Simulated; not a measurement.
# B2N2Ce3Ni2, a composed functional: a self-consistent calculation at fixed positions

Program: an electronic-structure code (development build), plane waves with its own PAW datasets. The cell is a crystal's, with a point defect. It was generated, and needn't be a real material.

## Input

Lengths are in Å, energies in eV and positions fractional. Keys for the starting density, mixing and convergence are left out.

```yaml
crystal:
  lattice:
    - [-0.035961, 3.448861, 0.026591]
    - [3.678876, -0.035961, 0.044767]
    - [1.694701, 1.631159, -9.93575]
  atoms:
    - { symbol: B, position: [0.201796, 0.211222, 0.604481] }
    - { symbol: B, position: [0.797617, 0.810861, 0.397171] }
    - { symbol: "N", position: [0.903517, 0.888452, 0.233174] }
    - { symbol: Ce, position: [0.360387, 0.374104, 0.251561], spin: 1.0 }
    - { symbol: Ce, position: [0.621282, 0.623989, 0.748766], spin: -1.0 }
    - { symbol: "N", position: [0.519152, 0.498809, 0.9995] }
    - { symbol: Ce, position: [0.96962, 0.004157, 0.0013], spin: -1.0 }
    - { symbol: Ni, position: [0.235702, 0.756926, 0.504911], spin: -2.0 }
    - { symbol: Ni, position: [0.744033, 0.245028, 0.500107], spin: 2.0 }
kpoints:
  mp_grid: { grid: [5, 5, 2], shift: [0.5, 0.5, 0.0] }
magnetization:
  spin_polarized: true
scf:
  occupations: { method: fermi_dirac }
hamiltonian:
  pseudopotentials: { kind: paw }
  xc: { exchange: r2scan, correlation: pbe }
total_charge: -1
basis:
  ecutwfc: 500
```

## Result

- Free energy: -32531.9413 eV per cell, -3614.6601 eV per atom (its zero depends on the PAW datasets)
- Energy extrapolated to zero smearing: -32531.8079 eV per cell
- Valence electrons: 89
- k-points at the start of the run: 26
- Spin: collinear
- Total spin moment of the cell: about -1.5 μB

Electrons near each atom are the smooth valence density's integral over a sphere (radii in Å: B 1.15, N 1.02, Ce 1.40, Ni 1.38). The spheres may overlap, only waves up to 11 Å⁻¹ are summed, and the values aren't ionic charges. The spin moments are the program's own, from other spheres that don't overlap.

| Atom | Electrons | Spin moment, μB |
|---|---|---|
| B 1 | 2.95 | 0.03 |
| B 2 | 3.27 | -0.01 |
| N 3 | 5.06 | -0.02 |
| Ce 4 | 9.55 | 0.47 |
| Ce 5 | 9.53 | -0.78 |
| N 6 | 4.92 | 0.04 |
| Ce 7 | 9.60 | -0.63 |
| Ni 8 | 18.45 | 0.02 |
| Ni 9 | 18.46 | 0.03 |

Long-wave Fourier components of the smooth valence density, as its integral over the cell times exp(-iG·r), in electrons:

| h k l | d, Å | Re | Im |
|---|---|---|---|
| 0 0 1 | 9.968 | -23.4 | -4.30 |
| 0 0 2 | 4.984 | 25.4 | -2.12 |
| 0 1 0 | 3.633 | -1.28 | 2.13 |
| 0 1 1 | 3.600 | -3.90 | -2.99 |
| 1 0 0 | 3.406 | -1.07 | 3.21 |
| 1 0 1 | 3.389 | -3.07 | -1.79 |
| 0 0 3 | 3.323 | -18.9 | 4.65 |
| 0 1 -1 | 3.252 | 3.63 | 3.17 |
| 0 1 2 | 3.184 | 5.77 | -2.96 |
| 1 0 -1 | 3.080 | 2.95 | 4.82 |
| 1 0 2 | 3.041 | 2.67 | -0.95 |
| 0 1 -2 | 2.738 | 5.61 | -1.52 |
| 0 1 3 | 2.670 | 2.87 | 1.20 |
| 1 0 -2 | 2.628 | 5.78 | 0.55 |

This state isn't known to be the ground state. An open f shell has many self-consistent states, and a run often ends in a higher one.
